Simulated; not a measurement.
# Mo4Ge8, a composed functional: a self-consistent calculation at fixed positions

Program: an electronic-structure code (development build), plane waves with its own PAW datasets. The cell is a crystal's, with a point defect. It was generated, and needn't be a real material.

## Input

Lengths are in Å, energies in eV and positions fractional. Keys for the starting density, mixing and convergence are left out.

```yaml
crystal:
  lattice:
    - [6.265324, 0.026669, 0.056047]
    - [0.01451, 3.398101, -0.006011]
    - [0.075832, -0.014947, 8.47731]
  atoms:
    - { symbol: Mo, position: [0.876459, 0.264734, 0.033228] }
    - { symbol: Ge, position: [0.641656, 0.729882, 0.542991] }
    - { symbol: Ge, position: [0.36242, 0.237179, 0.461096] }
    - { symbol: Ge, position: [0.132543, 0.745072, 0.971478] }
    - { symbol: Mo, position: [0.252001, 0.235728, 0.178174] }
    - { symbol: Mo, position: [0.249272, 0.715804, 0.672805] }
    - { symbol: Mo, position: [0.747189, 0.263217, 0.322674] }
    - { symbol: Ge, position: [0.743503, 0.752613, 0.832369] }
    - { symbol: Ge, position: [0.937042, 0.275921, 0.618015] }
    - { symbol: Ge, position: [0.56136, 0.761674, 0.134573] }
    - { symbol: Ge, position: [0.426814, 0.257335, 0.865124] }
    - { symbol: Ge, position: [0.061329, 0.751394, 0.369076] }
kpoints:
  mp_grid: { grid: [3, 5, 2], shift: [0.0, 0.5, 0.5] }
magnetization:
  spin_polarized: false
scf:
  occupations: { method: fermi_dirac }
  lower_state_search: "off"
hamiltonian:
  pseudopotentials: { kind: paw }
  xc: { exchange: { b88: 0.77, slater: 0.23 }, correlation: lda }
basis:
  ecutwfc: 420
```

## Result

- Free energy: -54400.6881 eV per cell, -4533.3907 eV per atom (its zero depends on the PAW datasets)
- Energy extrapolated to zero smearing: -54400.5924 eV per cell
- Valence electrons: 168
- k-points at the start of the run: 15
- Spin: not polarised

Electrons near each atom are the smooth valence density's integral over a sphere (radii in Å: Mo 1.40, Ge 1.40). The spheres may overlap, only waves up to 11 Å⁻¹ are summed, and the values aren't ionic charges.

| Atom | Electrons |
|---|---|
| Mo 1 | 13.16 |
| Ge 2 | 13.45 |
| Ge 3 | 13.54 |
| Ge 4 | 13.74 |
| Mo 5 | 13.05 |
| Mo 6 | 12.99 |
| Mo 7 | 13.01 |
| Ge 8 | 13.31 |
| Ge 9 | 13.22 |
| Ge 10 | 13.31 |
| Ge 11 | 13.22 |
| Ge 12 | 13.30 |

Long-wave Fourier components of the smooth valence density, as its integral over the cell times exp(-iG·r), in electrons:

| h k l | d, Å | Re | Im |
|---|---|---|---|
| 0 0 1 | 8.476 | -0.69 | -1.06 |
| 1 0 0 | 6.264 | 0.52 | -0.93 |
| 1 0 1 | 5.082 | -0.88 | -1.56 |
| 1 0 -1 | 4.995 | 1.27 | 0.07 |
| 0 0 2 | 4.238 | 13.0 | 0.71 |
| 1 0 2 | 3.540 | 2.71 | -1.02 |
| 1 0 -2 | 3.481 | 4.47 | -1.11 |
| 0 1 0 | 3.398 | -4.61 | 3.21 |
| 0 1 -1 | 3.158 | 12.4 | 7.61 |
| 0 1 1 | 3.150 | -7.83 | -0.32 |
| 2 0 0 | 3.132 | -11.4 | -1.52 |
| 1 1 0 | 2.998 | -7.04 | -0.56 |
| 1 -1 0 | 2.976 | 2.84 | -2.50 |
| 2 0 1 | 2.955 | -11.2 | -5.12 |

This state isn't known to be the ground state.
